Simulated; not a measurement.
# SBi2O2, a composed functional: a self-consistent calculation at fixed positions

Program: an electronic-structure code (development build), plane waves with its own PAW datasets. The cell is a known structure type with other elements put in, then strained and with its atoms displaced. It was generated, and needn't be a real material.

## Input

Lengths are in Å, energies in eV and positions fractional. Keys for the starting density, mixing and convergence are left out.

```yaml
crystal:
  lattice:
    - [-0.004075, 3.860532, 0.006224]
    - [3.86593, -0.004075, 0.003337]
    - [1.92569, 1.91846, -6.070502]
  atoms:
    - { symbol: S, position: [0.996868, 0.01063, 0.998099] }
    - { symbol: Bi, position: [0.346452, 0.360232, 0.291728] }
    - { symbol: Bi, position: [0.624401, 0.64218, 0.711722] }
    - { symbol: O, position: [0.515814, 0.94968, 0.991733] }
    - { symbol: O, position: [0.984082, 0.494006, 0.985504] }
kpoints:
  mp_grid: { grid: [5, 5, 3], shift: [0.0, 0.0, 0.0] }
magnetization:
  spin_polarized: false
scf:
  occupations: { method: tetrahedron }
  lower_state_search: "off"
hamiltonian:
  pseudopotentials: { kind: paw }
  xc:
    exchange: { pbe: { weight: 1.0, kappa: 0.453, mu: 0.2093 } }
    correlation: pbesol
basis:
  ecutwfc: 420
```

## Result

- Free energy: -26775.5758 eV per cell, -5355.1152 eV per atom (its zero depends on the PAW datasets)
- Valence electrons: 48
- k-points at the start of the run: 38
- Spin: not polarised

Electrons near each atom are the smooth valence density's integral over a sphere (radii in Å: S 1.32, Bi 1.40, O 0.95). The spheres may overlap, only waves up to 11 Å⁻¹ are summed, and the values aren't ionic charges.

| Atom | Electrons |
|---|---|
| S 1 | 5.64 |
| Bi 2 | 12.64 |
| Bi 3 | 12.64 |
| O 4 | 5.65 |
| O 5 | 5.65 |

Long-wave Fourier components of the smooth valence density, as the integral over the cell of the density times exp(-iG·r), in electrons:

| h k l | d, Å | Re | Im |
|---|---|---|---|
| 0 0 1 | 6.075 | 9.61 | 0.90 |
| 0 1 0 | 3.686 | -8.85 | 1.20 |
| 1 0 0 | 3.683 | -8.73 | -0.10 |
| 0 1 1 | 3.682 | -8.12 | 1.16 |
| 1 0 1 | 3.676 | -7.69 | 0.36 |
| 0 0 2 | 3.038 | -2.79 | 1.62 |
| 1 0 -1 | 2.799 | 15.2 | 2.02 |
| 0 1 -1 | 2.799 | 15.1 | 1.22 |
| 0 1 2 | 2.794 | 15.2 | 0.34 |
| 1 0 2 | 2.790 | 15.3 | 2.17 |
| 1 -1 0 | 2.735 | 8.27 | 2.95 |
| 1 1 1 | 2.729 | 8.14 | -1.11 |
| 1 -1 -1 | 2.495 | -8.41 | 1.59 |
| 1 -1 1 | 2.493 | -8.83 | 0.61 |

This state isn't known to be the ground state.
